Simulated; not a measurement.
# F6MgFe, PBE +U with spin-orbit coupling: a self-consistent calculation at fixed positions

Program: an electronic-structure code (development build), plane waves with its own PAW datasets. The cell is a known structure type with other elements put in, at an estimated volume. It was generated, and needn't be a real material.

## Input

Lengths are in Å, energies in eV and positions fractional. Keys for the starting density, mixing and convergence are left out.

```yaml
crystal:
  lattice:
    - [2.45903, 4.259159, 0.0]
    - [-2.45903, 4.259159, 0.0]
    - [0.0, -2.839439, 4.437443]
  atoms:
    - { symbol: F, position: [0.244, 0.624, 0.775] }
    - { symbol: F, position: [0.907, 0.244, 0.775] }
    - { symbol: F, position: [0.624, 0.907, 0.775] }
    - { symbol: F, position: [0.756, 0.376, 0.225] }
    - { symbol: F, position: [0.093, 0.756, 0.225] }
    - { symbol: F, position: [0.376, 0.093, 0.225] }
    - { symbol: Mg, position: [0.5, 0.5, 0.5] }
    - { symbol: Fe, position: [0.0, 0.0, 0.0], spin: 4, spin_axis: [0.12563, 0.04248, 0.99117] }
kpoints:
  mp_grid: { grid: [5, 5, 4], shift: [0.0, 0.0, 0.5] }
magnetization:
  noncollinear: true
  spin_orbit: true
scf:
  occupations: { method: gaussian, width: 0.2634 }
hamiltonian:
  pseudopotentials: { kind: paw_fr }
  xc: pbe
  hubbard:
    projectors: all-electron-ortho-atomic
    sites: [{ species: Fe, l: d, u_eff: 2.4 }]
basis:
  ecutwfc: 420
```

## Result

- Free energy: -11256.4578 eV per cell, -1407.0572 eV per atom (its zero depends on the PAW datasets)
- Energy extrapolated to zero smearing: -11256.4578 eV per cell
- Valence electrons: 68
- k-points at the start of the run: 50
- Spin: spinor wavefunctions
- Total spin moment of the cell: about (0.8, 1.5, 1.5) μB

Electrons near each atom are the smooth valence density's integral over a sphere (radii in Å: F 0.96, Mg 1.40, Fe 1.40). The spheres may overlap, only waves up to 11 Å⁻¹ are summed, and the values aren't ionic charges. The spin moments are the program's own, under a smooth weight round each atom that overlaps its neighbours', so an atom can show some of a neighbour's spin and they needn't add up to the total.

| Atom | Electrons | Spin moment (x, y, z), μB |
|---|---|---|
| F 1 | 6.72 | 0.06, 0.12, 0.12 |
| F 2 | 6.72 | 0.06, 0.12, 0.12 |
| F 3 | 6.72 | 0.05, 0.10, 0.10 |
| F 4 | 6.72 | 0.06, 0.12, 0.12 |
| F 5 | 6.72 | 0.06, 0.12, 0.12 |
| F 6 | 6.72 | 0.05, 0.10, 0.10 |
| Mg 7 | 9.48 | 0.00, 0.00, 0.00 |
| Fe 8 | 17.35 | 0.66, 1.30, 1.29 |

Eigenvalues of the Hubbard occupation matrices (spin and orbital together):

- Fe 8 3d: 0.18 0.18 0.32 0.34 0.40 0.45 0.99 0.99 0.99 1.00

Long-wave Fourier components of the smooth valence density, as its integral over the cell times exp(-iG·r), in electrons:

| h k l | d, Å | Re | Im |
|---|---|---|---|
| 0 0 1 | 4.437 | 10.9 | 0.00 |
| 0 1 0 | 4.057 | 6.78 | 0.00 |
| 1 0 0 | 4.057 | 6.77 | 0.00 |
| 1 1 -1 | 4.057 | 6.80 | 0.00 |
| 0 1 -1 | 3.588 | 22.8 | 0.00 |
| 1 0 -1 | 3.588 | 22.8 | 0.00 |
| 1 1 0 | 3.588 | 22.8 | 0.00 |
| 0 1 1 | 2.622 | 14.6 | 0.00 |
| 1 0 1 | 2.622 | 14.5 | 0.00 |
| 1 1 -2 | 2.622 | 14.6 | 0.00 |
| 1 -1 0 | 2.459 | 2.30 | 0.00 |
| 1 2 -1 | 2.459 | 2.31 | 0.00 |
| 2 1 -1 | 2.459 | 2.33 | 0.00 |
| 0 1 -2 | 2.258 | 2.35 | 0.00 |

This state isn't known to be the ground state.
